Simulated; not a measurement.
# Te4Sc4, r2SCAN: a self-consistent calculation at fixed positions

Program: an electronic-structure code (development build), plane waves with its own PAW datasets. The cell is strained, with displaced atoms. It was generated, and needn't be a real material.

## Input

Lengths are in Å, energies in eV and positions fractional. Keys for the starting density, mixing and convergence are left out.

```yaml
crystal:
  lattice:
    - [4.007057, 0.126268, -0.086188]
    - [-1.894177, 3.565238, 0.107769]
    - [-0.28615, 0.247945, 13.658302]
  atoms:
    - { symbol: Te, position: [0.310465, 0.638765, 0.245022] }
    - { symbol: Te, position: [0.550884, 0.269543, 0.747017] }
    - { symbol: Te, position: [0.982346, 0.075785, 0.016854] }
    - { symbol: Te, position: [0.050044, 0.050417, 0.505397] }
    - { symbol: Sc, position: [0.28895, 0.633975, 0.625909] }
    - { symbol: Sc, position: [0.636384, 0.329447, 0.110966] }
    - { symbol: Sc, position: [0.368721, 0.72714, 0.86525] }
    - { symbol: Sc, position: [0.711126, 0.344985, 0.370933] }
kpoints:
  mp_grid: { grid: [5, 5, 2], shift: [0.5, 0.0, 0.0] }
magnetization:
  spin_polarized: false
scf:
  occupations: { method: fermi_dirac }
  lower_state_search: "off"
hamiltonian:
  pseudopotentials: { kind: paw }
  xc: r2scan
basis:
  ecutwfc: 500
```

## Result

- Free energy: -36549.7972 eV per cell, -4568.7247 eV per atom (its zero depends on the PAW datasets)
- Energy extrapolated to zero smearing: -36549.7075 eV per cell
- Valence electrons: 108
- k-points at the start of the run: 26
- Spin: not polarised

Electrons near each atom are the smooth valence density's integral over a sphere (radii in Å: Te 1.40, Sc 1.40). The spheres may overlap, only waves up to 11 Å⁻¹ are summed, and the values aren't ionic charges.

| Atom | Electrons |
|---|---|
| Te 1 | 14.32 |
| Te 2 | 14.44 |
| Te 3 | 14.43 |
| Te 4 | 14.37 |
| Sc 5 | 9.67 |
| Sc 6 | 9.76 |
| Sc 7 | 9.60 |
| Sc 8 | 9.51 |

Long-wave Fourier components of the smooth valence density, as the integral over the cell of the density times exp(-iG·r), in electrons:

| h k l | d, Å | Re | Im |
|---|---|---|---|
| 0 0 1 | 13.642 | 0.52 | -0.12 |
| 0 0 2 | 6.821 | -0.45 | -5.33 |
| 0 0 3 | 4.547 | 0.26 | -4.83 |
| 0 1 0 | 3.621 | -1.72 | -10.7 |
| 1 0 0 | 3.597 | -6.42 | -8.74 |
| 0 1 1 | 3.533 | 2.93 | 4.93 |
| 1 0 -1 | 3.496 | -8.27 | 12.6 |
| 0 1 -1 | 3.467 | 0.95 | -6.76 |
| 1 0 1 | 3.461 | 0.34 | -2.64 |
| 1 -1 0 | 3.411 | -3.22 | 4.27 |
| 0 0 4 | 3.410 | 13.7 | -8.39 |
| 1 -1 -1 | 3.353 | -4.62 | 3.05 |
| 1 -1 1 | 3.267 | 3.10 | 5.27 |
| 0 1 2 | 3.250 | 22.9 | -6.16 |

This state isn't known to be the ground state.
